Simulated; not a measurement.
# Fe4Si4Dy2, PBE: a self-consistent calculation at fixed positions

Program: an electronic-structure code (development build), plane waves with its own PAW datasets. The cell is a known structure type with other elements put in, at an estimated volume. It was generated, and needn't be a real material.

## Input

Lengths are in Å, energies in eV and positions fractional. Keys for the starting density, mixing and convergence are left out.

```yaml
crystal:
  lattice:
    - [1.9928952, 5.97868561, -4.84527092]
    - [3.9857904, 0.0, 0.0]
    - [-1.9928952, 1.9928952, 4.84527092]
  symmetry: { detect: false, time_reversal: true }
  atoms:
    - { symbol: Fe, position: [0.125, 0.25, 0.625], spin: 4.0 }
    - { symbol: Fe, position: [0.625, 0.25, 0.125], spin: 4.0 }
    - { symbol: Fe, position: [0.375, 0.75, 0.875], spin: 4.0 }
    - { symbol: Fe, position: [0.875, 0.75, 0.375], spin: 4.0 }
    - { symbol: Si, position: [0.3125, 0.375, 0.0625] }
    - { symbol: Si, position: [0.8125, 0.375, 0.5625] }
    - { symbol: Si, position: [0.1875, 0.625, 0.4375] }
    - { symbol: Si, position: [0.6875, 0.625, 0.9375] }
    - { symbol: Dy, position: [0.0, 0.0, 0.0], spin: 5.0 }
    - { symbol: Dy, position: [0.5, 0.0, 0.5], spin: 5.0 }
kpoints:
  mp_grid: { grid: [3, 5, 4], shift: [0.5, 0.0, 0.0] }
magnetization:
  spin_polarized: true
  magnetic_field: 280.53
scf:
  occupations: { method: cold, width: 0.0135 }
  lower_state_search: "off"
hamiltonian:
  pseudopotentials: { kind: paw }
  xc: pbe
basis:
  ecutwfc: 420
```

## Result

- Free energy: -41682.2709 eV per cell, -4168.2271 eV per atom (its zero depends on the PAW datasets)
- Energy extrapolated to zero smearing: -41682.2709 eV per cell
- Valence electrons: 120
- k-points at the start of the run: 31
- Spin: collinear
- Total spin moment of the cell: about 12.2 μB

Electrons near each atom are the smooth valence density's integral over a sphere (radii in Å: Fe 1.40, Si 1.40, Dy 1.40). The spheres may overlap, only waves up to 11 Å⁻¹ are summed, and the values aren't ionic charges. The spin moments are the program's own, from other spheres that don't overlap.

| Atom | Electrons | Spin moment, μB |
|---|---|---|
| Fe 1 | 16.02 | 0.73 |
| Fe 2 | 16.02 | 0.73 |
| Fe 3 | 16.02 | 0.73 |
| Fe 4 | 16.02 | 0.73 |
| Si 5 | 3.83 | -0.04 |
| Si 6 | 3.83 | -0.04 |
| Si 7 | 3.83 | -0.04 |
| Si 8 | 3.83 | -0.04 |
| Dy 9 | 17.82 | 4.72 |
| Dy 10 | 17.82 | 4.72 |

Long-wave Fourier components of the smooth valence density, as its integral over the cell times exp(-iG·r), in electrons:

| h k l | d, Å | Re | Im |
|---|---|---|---|
| 1 0 -1 | 4.845 | -23.4 | 0.00 |
| 2 0 0 | 3.686 | 23.7 | 0.00 |
| 1 0 1 | 3.686 | 23.7 | 0.00 |
| 0 1 0 | 3.686 | 23.7 | 0.00 |
| 1 1 -1 | 3.686 | 23.7 | 0.00 |
| 1 -1 1 | 2.818 | -16.6 | 0.00 |
| 2 1 0 | 2.818 | -16.6 | 0.00 |
| 3 0 -1 | 2.510 | 23.4 | 0.00 |
| 0 0 2 | 2.510 | 23.4 | 0.00 |
| 1 -1 -1 | 2.510 | 23.4 | 0.00 |
| 2 1 -2 | 2.510 | 23.3 | 0.00 |
| 2 -1 0 | 2.436 | 60.9 | 0.00 |
| 3 1 -1 | 2.436 | 60.9 | 0.00 |
| 0 1 -2 | 2.436 | 60.9 | 0.00 |

This state isn't known to be the ground state. An open f shell has many self-consistent states, and a run often ends in a higher one.
